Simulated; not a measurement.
# Ga2MnS4, revPBE with spin-orbit coupling: a self-consistent calculation at fixed positions

Program: an electronic-structure code (development build), plane waves with its own PAW datasets. The cell is a known structure type with other elements put in, at an estimated volume. It was generated, and needn't be a real material.

## Input

Lengths are in Å, energies in eV and positions fractional. Keys for the starting density, mixing and convergence are left out.

```yaml
crystal:
  lattice:
    - [0.0, 5.367831, 0.0]
    - [5.367831, 0.0, 0.0]
    - [2.683915, 2.683915, -4.848953]
  atoms:
    - { symbol: Ga, position: [0.5, 0.5, 0.0] }
    - { symbol: Ga, position: [0.75, 0.25, 0.5] }
    - { symbol: Mn, position: [0.0, 0.0, 0.0], spin: 4.5, spin_axis: [0.43585, 0.43585, -0.78744] }
    - { symbol: S, position: [0.4, 0.41, 0.72] }
    - { symbol: S, position: [0.59, 0.12, 0.28] }
    - { symbol: S, position: [0.88, 0.87, 0.72] }
    - { symbol: S, position: [0.13, 0.6, 0.28] }
kpoints:
  mp_grid: { grid: [4, 4, 4], shift: [0.0, 0.0, 0.0] }
magnetization:
  noncollinear: true
  spin_orbit: true
scf:
  occupations: { method: fermi_dirac }
hamiltonian:
  pseudopotentials: { kind: paw_fr }
  xc: revpbe
basis:
  ecutwfc: 420
```

## Result

- Free energy: -15098.9341 eV per cell, -2156.9906 eV per atom (its zero depends on the PAW datasets)
- Energy extrapolated to zero smearing: -15098.9340 eV per cell
- Valence electrons: 65
- k-points at the start of the run: 64
- Spin: spinor wavefunctions
- Total spin moment of the cell: about (2.2, 2.2, -3.9) μB

Electrons near each atom are the smooth valence density's integral over a sphere (radii in Å: Ga 1.40, Mn 1.40, S 1.32). The spheres may overlap, only waves up to 11 Å⁻¹ are summed, and the values aren't ionic charges. The spin moments are the program's own, under a smooth weight round each atom that overlaps its neighbours', so an atom can show some of a neighbour's spin and they needn't add up to the total.

| Atom | Electrons | Spin moment (x, y, z), μB |
|---|---|---|
| Ga 1 | 12.51 | 0.01, 0.01, -0.03 |
| Ga 2 | 12.64 | 0.01, 0.01, -0.03 |
| Mn 3 | 14.13 | 1.74, 1.74, -3.15 |
| S 4 | 5.50 | 0.03, 0.03, -0.06 |
| S 5 | 5.50 | 0.03, 0.03, -0.06 |
| S 6 | 5.50 | 0.03, 0.03, -0.06 |
| S 7 | 5.50 | 0.03, 0.03, -0.06 |

Long-wave Fourier components of the smooth valence density, as its integral over the cell times exp(-iG·r), in electrons:

| h k l | d, Å | Re | Im |
|---|---|---|---|
| 0 0 1 | 4.849 | 9.33 | 0.00 |
| 0 1 0 | 4.696 | 0.66 | -10.4 |
| 1 0 0 | 4.696 | 0.66 | 10.4 |
| 0 1 1 | 4.696 | 0.66 | 10.4 |
| 1 0 1 | 4.696 | 0.66 | -10.4 |
| 1 -1 0 | 3.796 | 11.6 | 0.00 |
| 1 1 1 | 3.796 | 11.6 | 0.00 |
| 1 1 0 | 2.989 | 28.3 | 10.4 |
| 1 -1 1 | 2.989 | 28.3 | 10.4 |
| 1 -1 -1 | 2.989 | 28.3 | -10.4 |
| 1 1 2 | 2.989 | 28.3 | -10.4 |
| 0 1 -1 | 2.769 | 1.98 | 8.66 |
| 1 0 -1 | 2.769 | 1.98 | -8.66 |
| 0 1 2 | 2.769 | 1.98 | -8.66 |

This state isn't known to be the ground state.
